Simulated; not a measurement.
# Al8C6, a composed functional: a self-consistent calculation at fixed positions

Program: an electronic-structure code (development build), plane waves with its own PAW datasets. The cell is a slab in vacuum. It was generated, and needn't be a real material.

## Input

Lengths are in Å, energies in eV and positions fractional. Keys for the starting density, mixing and convergence are left out.

```yaml
crystal:
  lattice:
    - [3.281798, 0.0, 0.0]
    - [-1.702739, -2.731818, 0.0]
    - [0.0, 0.0, 26.75145]
  atoms:
    - { symbol: Al, position: [0.227691, 0.900092, 0.274948] }
    - { symbol: Al, position: [0.605996, 0.668019, 0.586022] }
    - { symbol: Al, position: [0.183464, 0.89796, 0.033347] }
    - { symbol: Al, position: [0.593933, 0.582022, 0.347938] }
    - { symbol: C, position: [0.822643, 0.14229, 0.048357] }
    - { symbol: C, position: [0.294112, 0.008165, 0.360464] }
    - { symbol: C, position: [0.513713, 0.559345, 0.263572] }
    - { symbol: C, position: [0.922956, 0.367563, 0.575973] }
    - { symbol: Al, position: [0.829325, 0.187656, 0.120133] }
    - { symbol: Al, position: [0.284291, 0.991078, 0.428616] }
    - { symbol: Al, position: [0.524502, 0.512378, 0.195381] }
    - { symbol: Al, position: [0.957479, 0.311925, 0.507436] }
    - { symbol: C, position: [0.230035, 0.918524, 0.159649] }
    - { symbol: C, position: [0.575815, 0.631542, 0.465724] }
kpoints:
  mp_grid: { grid: [6, 7, 1], shift: [0.0, 0.5, 0.0] }
magnetization:
  spin_polarized: false
scf:
  occupations: { method: fermi_dirac }
  lower_state_search: "off"
hamiltonian:
  pseudopotentials: { kind: paw }
  xc: { exchange: r2scan, correlation: pbe }
basis:
  ecutwfc: 500
```

## Result

- Free energy: -5833.3521 eV per cell, -416.6680 eV per atom (its zero depends on the PAW datasets)
- Energy extrapolated to zero smearing: -5833.3520 eV per cell
- Valence electrons: 48
- k-points at the start of the run: 22
- Spin: not polarised

Electrons near each atom are the smooth valence density's integral over a sphere (radii in Å: Al 1.40, C 1.06). The spheres may overlap, only waves up to 11 Å⁻¹ are summed, and the values aren't ionic charges.

| Atom | Electrons |
|---|---|
| Al 1 | 3.39 |
| Al 2 | 3.13 |
| Al 3 | 3.02 |
| Al 4 | 3.58 |
| C 5 | 4.18 |
| C 6 | 4.39 |
| C 7 | 4.36 |
| C 8 | 4.26 |
| Al 9 | 2.75 |
| Al 10 | 3.00 |
| Al 11 | 3.14 |
| Al 12 | 2.83 |
| C 13 | 4.08 |
| C 14 | 4.01 |

Long-wave Fourier components of the smooth valence density, as its integral over the cell times exp(-iG·r), in electrons:

| h k l | d, Å | Re | Im |
|---|---|---|---|
| 0 0 1 | 26.751 | -8.64 | -20.9 |
| 0 0 2 | 13.376 | 5.61 | -5.56 |
| 0 0 3 | 8.917 | -1.70 | -0.35 |
| 0 0 4 | 6.688 | 0.36 | -6.65 |
| 0 0 5 | 5.350 | 2.75 | -0.75 |
| 0 0 6 | 4.459 | -1.47 | -2.06 |
| 0 0 7 | 3.822 | 2.98 | -6.65 |
| 0 0 8 | 3.344 | -0.91 | -0.12 |
| 0 0 9 | 2.972 | -4.71 | -12.3 |
| 1 -1 0 | 2.841 | 0.06 | -0.40 |
| 1 -1 1 | 2.825 | -4.80 | -1.84 |
| 1 -1 -1 | 2.825 | 1.45 | 3.48 |
| 1 0 0 | 2.785 | -2.05 | -0.28 |
| 1 -1 2 | 2.779 | 0.00 | 8.11 |

This state isn't known to be the ground state.
